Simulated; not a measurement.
# Tl6Sn2Cl2, r2SCAN: a self-consistent calculation at fixed positions

Program: an electronic-structure code (development build), plane waves with its own PAW datasets. The cell is a crystal's, with a point defect. It was generated, and needn't be a real material.

## Input

Lengths are in Å, energies in eV and positions fractional. Keys for the starting density, mixing and convergence are left out.

```yaml
crystal:
  lattice:
    - [3.600957, 6.251015, 0.002727]
    - [-3.606302, 6.254101, 0.018422]
    - [-0.013967, 0.010866, 6.435021]
  atoms:
    - { symbol: Tl, position: [0.15355, 0.179009, 0.236205] }
    - { symbol: Sn, position: [0.835759, 0.332815, 0.753261] }
    - { symbol: Tl, position: [0.700553, 0.147545, 0.244055] }
    - { symbol: Tl, position: [0.841585, 0.834784, 0.745401] }
    - { symbol: Tl, position: [0.160296, 0.677819, 0.249077] }
    - { symbol: Tl, position: [0.317368, 0.840063, 0.760498] }
    - { symbol: Cl, position: [0.673088, 0.663237, 0.255239] }
    - { symbol: Cl, position: [0.343364, 0.33368, 0.751518] }
    - { symbol: Sn, position: [0.997318, 0.00233, 0.986035] }
    - { symbol: Tl, position: [0.991, 0.002159, 0.509453] }
kpoints:
  mp_grid: { grid: [3, 3, 3], shift: [0.5, 0.5, 0.5] }
magnetization:
  spin_polarized: false
scf:
  occupations: { method: fermi_dirac }
  lower_state_search: "off"
hamiltonian:
  pseudopotentials: { kind: paw }
  xc: r2scan
basis:
  ecutwfc: 500
```

## Result

- Free energy: -82988.5134 eV per cell, -8298.8513 eV per atom (its zero depends on the PAW datasets)
- Energy extrapolated to zero smearing: -82988.4426 eV per cell
- Valence electrons: 120
- k-points at the start of the run: 14
- Spin: not polarised

Electrons near each atom are the smooth valence density's integral over a sphere (radii in Å: Tl 1.40, Sn 1.40, Cl 1.28). The spheres may overlap, only waves up to 11 Å⁻¹ are summed, and the values aren't ionic charges.

| Atom | Electrons |
|---|---|
| Tl 1 | 11.34 |
| Sn 2 | 12.29 |
| Tl 3 | 11.51 |
| Tl 4 | 11.47 |
| Tl 5 | 11.40 |
| Tl 6 | 11.46 |
| Cl 7 | 6.13 |
| Cl 8 | 6.13 |
| Sn 9 | 13.07 |
| Tl 10 | 12.02 |

Long-wave Fourier components of the smooth valence density, as its integral over the cell times exp(-iG·r), in electrons:

| h k l | d, Å | Re | Im |
|---|---|---|---|
| 0 0 1 | 6.435 | 2.96 | 2.79 |
| 1 1 0 | 6.253 | 30.8 | -0.32 |
| 0 1 0 | 6.247 | 28.7 | -0.91 |
| 1 0 0 | 6.242 | 33.1 | 2.81 |
| 0 1 1 | 4.494 | -3.68 | -0.46 |
| 1 1 1 | 4.492 | 8.68 | 0.74 |
| 1 0 -1 | 4.485 | 7.54 | -1.73 |
| 1 1 -1 | 4.477 | -5.43 | -3.77 |
| 1 0 1 | 4.476 | -4.93 | -1.36 |
| 0 1 -1 | 4.470 | 7.32 | -1.70 |
| 1 2 0 | 3.610 | 9.31 | 2.24 |
| 2 1 0 | 3.607 | 12.1 | 1.37 |
| 1 -1 0 | 3.604 | 9.66 | 2.10 |
| 0 0 2 | 3.217 | -37.0 | -0.04 |

This state isn't known to be the ground state.
